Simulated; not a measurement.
# Zr2Si2, PBE: a self-consistent calculation at fixed positions

Program: an electronic-structure code (development build), plane waves with its own PAW datasets. The cell is a crystal's, with a point defect. It was generated, and needn't be a real material.

## Input

Lengths are in Å, energies in eV and positions fractional. Keys for the starting density, mixing and convergence are left out.

```yaml
crystal:
  lattice:
    - [3.723735, -0.000144, -0.008343]
    - [1.862057, -4.908036, 0.015416]
    - [0.008308, 0.014805, -3.702779]
  atoms:
    - { symbol: Zr, position: [0.66542, 0.698127, 0.741254] }
    - { symbol: Si, position: [0.336572, 0.301272, 0.267507] }
    - { symbol: Si, position: [0.925956, 0.183569, 0.749141] }
    - { symbol: Zr, position: [0.066162, 0.844096, 0.238768] }
kpoints:
  mp_grid: { grid: [5, 4, 5], shift: [0.5, 0.5, 0.5] }
magnetization:
  spin_polarized: false
scf:
  occupations: { method: gaussian, width: 0.0306 }
  lower_state_search: "off"
hamiltonian:
  pseudopotentials: { kind: paw }
  xc: pbe
basis:
  ecutwfc: 420
```

## Result

- Free energy: -9638.2009 eV per cell, -2409.5502 eV per atom (its zero depends on the PAW datasets)
- Energy extrapolated to zero smearing: -9638.2005 eV per cell
- Valence electrons: 32
- k-points at the start of the run: 50
- Spin: not polarised

Electrons near each atom are the smooth valence density's integral over a sphere (radii in Å: Zr 1.40, Si 1.40). The spheres may overlap, only waves up to 11 Å⁻¹ are summed, and the values aren't ionic charges.

| Atom | Electrons |
|---|---|
| Zr 1 | 10.42 |
| Si 2 | 3.31 |
| Si 3 | 3.76 |
| Zr 4 | 10.73 |

Long-wave Fourier components of the smooth valence density, as its integral over the cell times exp(-iG·r), in electrons:

| h k l | d, Å | Re | Im |
|---|---|---|---|
| 0 1 0 | 4.908 | 2.39 | 11.4 |
| 0 0 1 | 3.703 | -0.08 | -0.04 |
| 1 1 0 | 3.482 | 1.65 | -1.37 |
| 1 0 0 | 3.482 | 3.58 | 2.58 |
| 0 1 -1 | 2.967 | 1.01 | 4.55 |
| 0 1 1 | 2.945 | -0.25 | -4.22 |
| 1 0 1 | 2.545 | -6.33 | -6.25 |
| 1 1 1 | 2.538 | 7.43 | -5.97 |
| 1 1 -1 | 2.535 | -6.41 | 6.62 |
| 1 0 -1 | 2.527 | 7.17 | 5.59 |
| 1 2 0 | 2.458 | 4.63 | 2.50 |
| 1 -1 0 | 2.458 | 5.67 | -3.12 |
| 0 2 0 | 2.454 | -5.90 | 1.46 |
| 1 -1 1 | 2.056 | -4.16 | 2.36 |

This state isn't known to be the ground state.
